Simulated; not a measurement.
# Ce4Ru8, PBE: a self-consistent calculation at fixed positions

Program: an electronic-structure code (development build), plane waves with its own PAW datasets. The cell is a slab in vacuum. It was generated, and needn't be a real material.

## Input

Lengths are in Å, energies in eV and positions fractional. Keys for the starting density, mixing and convergence are left out.

```yaml
crystal:
  lattice:
    - [5.414733, 0.0, 0.0]
    - [-2.747052, 4.72024, 0.0]
    - [0.0, 0.0, 16.557552]
  atoms:
    - { symbol: Ce, position: [0.817078, 0.182104, 0.152944] }
    - { symbol: Ce, position: [0.442446, 0.492542, 0.413979] }
    - { symbol: Ce, position: [0.467607, 0.502928, 0.219278] }
    - { symbol: Ce, position: [0.112663, 0.824273, 0.489074] }
    - { symbol: Ru, position: [0.810414, 0.668864, 0.052068] }
    - { symbol: Ru, position: [0.477396, 0.001177, 0.321634] }
    - { symbol: Ru, position: [0.301339, 0.17902, 0.054504] }
    - { symbol: Ru, position: [0.95927, 0.493745, 0.321466] }
    - { symbol: Ru, position: [0.31943, 0.69532, 0.047989] }
    - { symbol: Ru, position: [0.966539, 0.00025, 0.312282] }
    - { symbol: Ru, position: [0.136605, 0.845281, 0.182001] }
    - { symbol: Ru, position: [0.805357, 0.167181, 0.450964] }
kpoints:
  mp_grid: { grid: [4, 4, 1], shift: [0.5, 0.0, 0.0] }
magnetization:
  spin_polarized: false
scf:
  occupations: { method: fermi_dirac }
  lower_state_search: "off"
hamiltonian:
  pseudopotentials: { kind: paw }
  xc: pbe
basis:
  ecutwfc: 420
```

## Result

- Free energy: -73328.0217 eV per cell, -6110.6685 eV per atom (its zero depends on the PAW datasets)
- Energy extrapolated to zero smearing: -73327.5310 eV per cell
- Valence electrons: 176
- k-points at the start of the run: 8
- Spin: not polarised

Electrons near each atom are the smooth valence density's integral over a sphere (radii in Å: Ce 1.40, Ru 1.40). The spheres may overlap, only waves up to 11 Å⁻¹ are summed, and the values aren't ionic charges.

| Atom | Electrons |
|---|---|
| Ce 1 | 9.41 |
| Ce 2 | 9.45 |
| Ce 3 | 9.45 |
| Ce 4 | 9.36 |
| Ru 5 | 14.97 |
| Ru 6 | 15.17 |
| Ru 7 | 14.98 |
| Ru 8 | 15.18 |
| Ru 9 | 14.92 |
| Ru 10 | 15.18 |
| Ru 11 | 15.16 |
| Ru 12 | 15.04 |

Long-wave Fourier components of the smooth valence density, as its integral over the cell times exp(-iG·r), in electrons:

| h k l | d, Å | Re | Im |
|---|---|---|---|
| 0 0 1 | 16.558 | 4.02 | -105 |
| 0 0 2 | 8.279 | 10.8 | 1.40 |
| 0 0 3 | 5.519 | 19.4 | -35.1 |
| 0 1 0 | 4.720 | 12.6 | 9.96 |
| 1 -1 0 | 4.714 | -8.17 | -11.8 |
| 1 0 0 | 4.680 | 14.5 | -7.49 |
| 0 1 1 | 4.539 | -5.45 | 5.71 |
| 0 1 -1 | 4.539 | -12.9 | 26.0 |
| 1 -1 1 | 4.534 | 7.80 | -6.90 |
| 1 -1 -1 | 4.534 | 20.7 | -20.3 |
| 1 0 1 | 4.503 | -11.6 | -27.8 |
| 1 0 -1 | 4.503 | -6.24 | -6.56 |
| 0 0 4 | 4.139 | 9.05 | -29.8 |
| 0 1 2 | 4.101 | 6.68 | 6.20 |

This state isn't known to be the ground state.
